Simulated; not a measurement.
# Pt3PC, PBE: a self-consistent calculation at fixed positions

Program: an electronic-structure code (development build), plane waves with its own PAW datasets. The cell is a crystal's, with a point defect. It was generated, and needn't be a real material.

## Input

Lengths are in Å, energies in eV and positions fractional. Keys for the starting density, mixing and convergence are left out.

```yaml
crystal:
  lattice:
    - [3.719611, 0.118756, -0.071916]
    - [0.118756, 4.021589, 0.088285]
    - [-0.071916, 0.088285, 3.870554]
  atoms:
    - { symbol: Pt, position: [0.966949, 0.490671, 0.503968] }
    - { symbol: Pt, position: [0.446605, 0.03936, 0.465128] }
    - { symbol: Pt, position: [0.531212, 0.460499, 0.990225] }
    - { symbol: P, position: [0.977591, 0.994241, 0.023601] }
    - { symbol: C, position: [0.51675, 0.029449, 0.021555] }
kpoints:
  mp_grid: { grid: [5, 5, 5], shift: [0.5, 0.5, 0.5] }
magnetization:
  spin_polarized: false
scf:
  occupations: { method: fermi_dirac }
  lower_state_search: "off"
hamiltonian:
  pseudopotentials: { kind: paw }
  xc: pbe
basis:
  ecutwfc: 420
```

## Result

- Free energy: -38567.6598 eV per cell, -7713.5320 eV per atom (its zero depends on the PAW datasets)
- Energy extrapolated to zero smearing: -38567.6156 eV per cell
- Valence electrons: 63
- k-points at the start of the run: 63
- Spin: not polarised

Electrons near each atom are the smooth valence density's integral over a sphere (radii in Å: Pt 1.40, P 1.39, C 1.06). The spheres may overlap, only waves up to 11 Å⁻¹ are summed, and the values aren't ionic charges.

| Atom | Electrons |
|---|---|
| Pt 1 | 17.37 |
| Pt 2 | 17.99 |
| Pt 3 | 17.99 |
| P 4 | 5.61 |
| C 5 | 5.18 |

Long-wave Fourier components of the smooth valence density, as its integral over the cell times exp(-iG·r), in electrons:

| h k l | d, Å | Re | Im |
|---|---|---|---|
| 0 1 0 | 4.013 | -7.79 | -7.80 |
| 0 0 1 | 3.865 | -7.43 | -2.51 |
| 1 0 0 | 3.712 | -12.3 | 1.59 |
| 0 1 1 | 2.851 | -6.17 | -3.44 |
| 1 1 0 | 2.814 | -10.4 | -2.11 |
| 1 0 -1 | 2.733 | -10.1 | 1.69 |
| 0 1 -1 | 2.721 | -5.17 | 3.56 |
| 1 -1 0 | 2.644 | -9.59 | -10.8 |
| 1 0 1 | 2.626 | -11.4 | 5.09 |
| 1 1 1 | 2.278 | 22.1 | 6.00 |
| 1 1 -1 | 2.273 | 22.1 | 1.67 |
| 1 -1 -1 | 2.245 | 20.6 | 0.11 |
| 1 -1 1 | 2.124 | 17.4 | 3.40 |
| 0 2 0 | 2.006 | 19.3 | 0.42 |

This state isn't known to be the ground state.
